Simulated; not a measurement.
# Tb2Ag2, PBE +U: a self-consistent calculation at fixed positions

Program: an electronic-structure code (development build), plane waves with its own PAW datasets. The cell matches entry 1509555 of the Crystallography Open Database, at 1.015 times its volume per atom.

## Input

Lengths are in Å, energies in eV and positions fractional. Keys for the starting density, mixing and convergence are left out.

```yaml
crystal:
  lattice:
    - [3.62970862, 0.0, 3.64377726]
    - [0.0, 3.62970862, 0.0]
    - [3.62970862, 0.0, -3.64377726]
  atoms:
    - { symbol: Tb, position: [0.0, 0.5, 0.5], spin: 6.0 }
    - { symbol: Tb, position: [0.5, 0.5, 0.0], spin: -6.0 }
    - { symbol: Ag, position: [0.0, 0.0, 0.0] }
    - { symbol: Ag, position: [0.5, 0.0, 0.5] }
kpoints:
  mp_grid: { grid: [4, 5, 4], shift: [0.0, 0.5, 0.0] }
magnetization:
  spin_polarized: true
scf:
  occupations: { method: fermi_dirac, width: 0.1053 }
hamiltonian:
  pseudopotentials: { kind: paw }
  xc: pbe
  hubbard:
    projectors: all-electron-ortho-atomic
    sites: [{ species: Tb, l: f, u: 7.65, j: 0.6 }]
basis:
  ecutwfc: 420
```

## Result

- Free energy: -35069.1096 eV per cell, -8767.2774 eV per atom (its zero depends on the PAW datasets)
- Energy extrapolated to zero smearing: -35069.0604 eV per cell
- Valence electrons: 76
- k-points at the start of the run: 42 (the crystal's symmetry wasn't imposed)
- Spin: collinear
- Total spin moment of the cell: about 0.0 μB

Electrons near each atom are the smooth valence density's integral over a sphere (radii in Å: Tb 1.40, Ag 1.40). The spheres may overlap, only waves up to 11 Å⁻¹ are summed, and the values aren't ionic charges. The spin moments are the program's own, from other spheres that don't overlap.

| Atom | Electrons | Spin moment, μB |
|---|---|---|
| Tb 1 | 16.65 | 6.20 |
| Tb 2 | 16.65 | -6.20 |
| Ag 3 | 18.15 | 0.00 |
| Ag 4 | 18.15 | 0.00 |

Long-wave Fourier components of the smooth valence density, as the integral over the cell of the density times exp(-iG·r), in electrons:

| h k l | d, Å | Re | Im |
|---|---|---|---|
| 1 0 -1 | 3.644 | 2.44 | 0.00 |
| 0 1 0 | 3.630 | 2.44 | 0.00 |
| 1 0 1 | 3.630 | 2.45 | 0.00 |
| 1 1 -1 | 2.572 | 42.2 | 0.00 |
| 1 -1 -1 | 2.572 | 42.2 | 0.00 |
| 2 0 0 | 2.572 | 42.2 | 0.00 |
| 0 0 2 | 2.572 | 42.2 | 0.00 |
| 1 1 1 | 2.567 | 42.1 | 0.00 |
| 1 -1 1 | 2.567 | 42.1 | 0.00 |
| 2 1 0 | 2.098 | 1.36 | 0.00 |
| 2 -1 0 | 2.098 | 1.36 | 0.00 |
| 0 1 2 | 2.098 | 1.33 | 0.00 |
| 0 1 -2 | 2.098 | 1.33 | 0.00 |
| 2 0 -2 | 1.822 | 27.7 | 0.00 |

This state isn't known to be the ground state. An open f shell has many self-consistent states, and a run often ends in a higher one.
